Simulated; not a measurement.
# NaF, r2SCAN: a self-consistent calculation at fixed positions

Program: an electronic-structure code (development build), plane waves with its own PAW datasets. The cell is a known structure type with other elements put in, then strained and with its atoms displaced. It was generated, and needn't be a real material.

## Input

Lengths are in Å, energies in eV and positions fractional. Keys for the starting density, mixing and convergence are left out.

```yaml
crystal:
  lattice:
    - [-0.067737, 2.46038, 2.394457]
    - [2.329002, -0.009899, 2.33662]
    - [2.338838, 2.412378, -0.019735]
  atoms:
    - { symbol: Na, position: [0.004003, 0.98606, 0.99144] }
    - { symbol: F, position: [0.490656, 0.541586, 0.466265] }
kpoints:
  mp_grid: { grid: [6, 7, 6], shift: [0.5, 0.5, 0.0] }
magnetization:
  spin_polarized: false
scf:
  occupations: { method: gaussian, width: 0.2845 }
  lower_state_search: "off"
hamiltonian:
  pseudopotentials: { kind: paw }
  xc: r2scan
basis:
  ecutwfc: 500
```

## Result

- Free energy: -2301.2934 eV per cell, -1150.6467 eV per atom (its zero depends on the PAW datasets)
- Energy extrapolated to zero smearing: -2301.2934 eV per cell
- Valence electrons: 16
- k-points at the start of the run: 126
- Spin: not polarised

Electrons near each atom are the smooth valence density's integral over a sphere (radii in Å: Na 1.40, F 0.96). The spheres may overlap, only waves up to 11 Å⁻¹ are summed, and the values aren't ionic charges.

| Atom | Electrons |
|---|---|
| Na 1 | 8.34 |
| F 2 | 6.73 |

Long-wave Fourier components of the smooth valence density, as its integral over the cell times exp(-iG·r), in electrons:

| h k l | d, Å | Re | Im |
|---|---|---|---|
| 1 0 0 | 2.832 | 1.12 | -0.48 |
| 0 0 1 | 2.758 | 1.24 | -0.78 |
| 0 1 0 | 2.741 | 1.29 | 1.94 |
| 1 1 1 | 2.726 | 1.10 | 0.70 |
| 1 0 1 | 2.441 | 10.8 | 1.48 |
| 1 1 0 | 2.374 | 10.6 | -0.58 |
| 0 1 1 | 2.366 | 10.7 | 0.61 |
| 1 -1 0 | 1.719 | 7.76 | 0.51 |
| 2 1 1 | 1.715 | 7.90 | 0.65 |
| 1 0 -1 | 1.704 | 7.82 | -0.86 |
| 0 1 -1 | 1.689 | 7.44 | -1.30 |
| 1 1 2 | 1.679 | 7.59 | 1.47 |
| 1 2 1 | 1.649 | 7.37 | 0.14 |
| 2 0 1 | 1.484 | 1.52 | -0.82 |

This state isn't known to be the ground state.
